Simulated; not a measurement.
# NbF6Cs2Tl, PBE: a self-consistent calculation at fixed positions

Program: an electronic-structure code (development build), plane waves with its own PAW datasets. The cell is a known structure type with other elements put in, at an estimated volume. It was generated, and needn't be a real material.

## Input

Lengths are in Å, energies in eV and positions fractional. Keys for the starting density, mixing and convergence are left out.

```yaml
crystal:
  lattice:
    - [0.0, 4.652056, 4.652056]
    - [4.652056, 0.0, 4.652056]
    - [4.652056, 4.652056, 0.0]
  atoms:
    - { symbol: Nb, position: [0.0, 0.0, 0.0] }
    - { symbol: F, position: [0.79, 0.21, 0.21] }
    - { symbol: F, position: [0.21, 0.79, 0.21] }
    - { symbol: F, position: [0.21, 0.79, 0.79] }
    - { symbol: F, position: [0.79, 0.21, 0.79] }
    - { symbol: F, position: [0.21, 0.21, 0.79] }
    - { symbol: F, position: [0.79, 0.79, 0.21] }
    - { symbol: Cs, position: [0.25, 0.25, 0.25] }
    - { symbol: Cs, position: [0.75, 0.75, 0.75] }
    - { symbol: Tl, position: [0.5, 0.5, 0.5] }
kpoints:
  mp_grid: { grid: [4, 4, 4], shift: [0.0, 0.0, 0.0] }
magnetization:
  spin_polarized: false
scf:
  occupations: { method: fermi_dirac }
  lower_state_search: "off"
hamiltonian:
  pseudopotentials: { kind: paw }
  xc: pbe
basis:
  ecutwfc: 420
```

## Result

- Free energy: -32195.8707 eV per cell, -3219.5871 eV per atom (its zero depends on the PAW datasets)
- Energy extrapolated to zero smearing: -32195.6895 eV per cell
- Valence electrons: 86
- k-points at the start of the run: 8
- Spin: not polarised

Electrons near each atom are the smooth valence density's integral over a sphere (radii in Å: Nb 1.40, F 0.96, Cs 1.40, Tl 1.40). The spheres may overlap, only waves up to 11 Å⁻¹ are summed, and the values aren't ionic charges.

| Atom | Electrons |
|---|---|
| Nb 1 | 12.28 |
| F 2 | 6.74 |
| F 3 | 6.74 |
| F 4 | 6.74 |
| F 5 | 6.74 |
| F 6 | 6.74 |
| F 7 | 6.74 |
| Cs 8 | 6.69 |
| Cs 9 | 6.69 |
| Tl 10 | 11.20 |

Long-wave Fourier components of the smooth valence density, as its integral over the cell times exp(-iG·r), in electrons:

| h k l | d, Å | Re | Im |
|---|---|---|---|
| 0 0 1 | 5.372 | 9.56 | 0.00 |
| 0 1 0 | 5.372 | 9.56 | 0.00 |
| 1 0 0 | 5.372 | 9.56 | 0.00 |
| 1 1 1 | 5.372 | 9.56 | 0.00 |
| 0 1 1 | 4.652 | 22.7 | 0.00 |
| 1 0 1 | 4.652 | 22.7 | 0.00 |
| 1 1 0 | 4.652 | 22.7 | 0.00 |
| 1 2 1 | 3.289 | 13.4 | 0.00 |
| 2 1 1 | 3.289 | 13.4 | 0.00 |
| 0 1 -1 | 3.289 | 13.4 | 0.00 |
| 1 0 -1 | 3.289 | 13.4 | 0.00 |
| 1 1 2 | 3.289 | 13.4 | 0.00 |
| 1 -1 0 | 3.289 | 13.4 | 0.00 |
| 0 1 2 | 2.805 | -2.15 | 0.00 |

This state isn't known to be the ground state.
